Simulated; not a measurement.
# COH3, r2SCAN: a self-consistent calculation at fixed positions

Program: an electronic-structure code (development build), plane waves with its own PAW datasets. The system is an isolated atom, molecule or cluster in a periodic box.

## Input

Lengths are in Å, energies in eV and positions fractional. Keys for the starting density, mixing and convergence are left out.

```yaml
crystal:
  lattice:
    - [11.924348, 0.0, 0.0]
    - [0.0, 10.627347, 0.0]
    - [0.0, 0.0, 10.937921]
  atoms:
    - { symbol: C, position: [0.462755386, 0.497748259, 0.512398589], spin: 1.0 }
    - { symbol: O, position: [0.53890261, 0.52097098, 0.416220959], spin: 0.0 }
    - { symbol: H, position: [0.50425388, 0.445493671, 0.583779041], spin: 0.0 }
    - { symbol: H, position: [0.394464453, 0.444339674, 0.477890022], spin: 0.0 }
    - { symbol: H, position: [0.605535547, 0.555660326, 0.454089203], spin: 0.0 }
kpoints:
  mp_grid: { grid: [1, 1, 1], shift: [0.0, 0.0, 0.0] }
magnetization:
  spin_polarized: true
scf:
  occupations: { method: fermi_dirac, width: 0.0382 }
hamiltonian:
  pseudopotentials: { kind: paw }
  xc: r2scan
basis:
  ecutwfc: 500
```

## Result

- Free energy: -865.7773 eV per cell, -173.1555 eV per atom (its zero depends on the PAW datasets)
- Energy extrapolated to zero smearing: -865.7773 eV per cell
- Valence electrons: 13
- k-points at the start of the run: 1
- Spin: collinear
- Total spin moment of the cell: about 1.0 μB

Electrons near each atom are the smooth valence density's integral over a sphere (radii in Å: C 1.06, O 0.95, H 0.66). The spheres may overlap, only waves up to 11 Å⁻¹ are summed, and the values aren't ionic charges. The spin moments are the program's own, from other spheres that don't overlap.

| Atom | Electrons | Spin moment, μB |
|---|---|---|
| C 1 | 4.45 | 0.16 |
| O 2 | 5.96 | 0.07 |
| H 3 | 0.90 | 0.01 |
| H 4 | 0.92 | 0.00 |
| H 5 | 1.05 | 0.00 |

Long-wave Fourier components of the smooth valence density, as its integral over the cell times exp(-iG·r), in electrons:

| h k l | d, Å | Re | Im |
|---|---|---|---|
| 1 0 0 | 11.924 | -12.0 | 0.47 |
| 0 0 1 | 10.938 | -11.5 | -2.66 |
| 0 1 0 | 10.627 | -12.3 | 0.41 |
| 1 0 1 | 8.060 | 11.5 | 2.20 |
| 1 0 -1 | 8.060 | 9.77 | -2.71 |
| 1 1 0 | 7.934 | 10.9 | -0.86 |
| 1 -1 0 | 7.934 | 11.9 | -0.07 |
| 0 1 1 | 7.622 | 11.5 | 2.24 |
| 0 1 -1 | 7.622 | 10.4 | -2.88 |
| 1 1 1 | 6.422 | -11.0 | -1.65 |
| 1 1 -1 | 6.422 | -8.28 | 2.78 |
| 1 -1 1 | 6.422 | -10.8 | -2.57 |
| 1 -1 -1 | 6.422 | -10.2 | 2.48 |
| 2 0 0 | 5.962 | 9.46 | -0.98 |

This state isn't known to be the ground state.
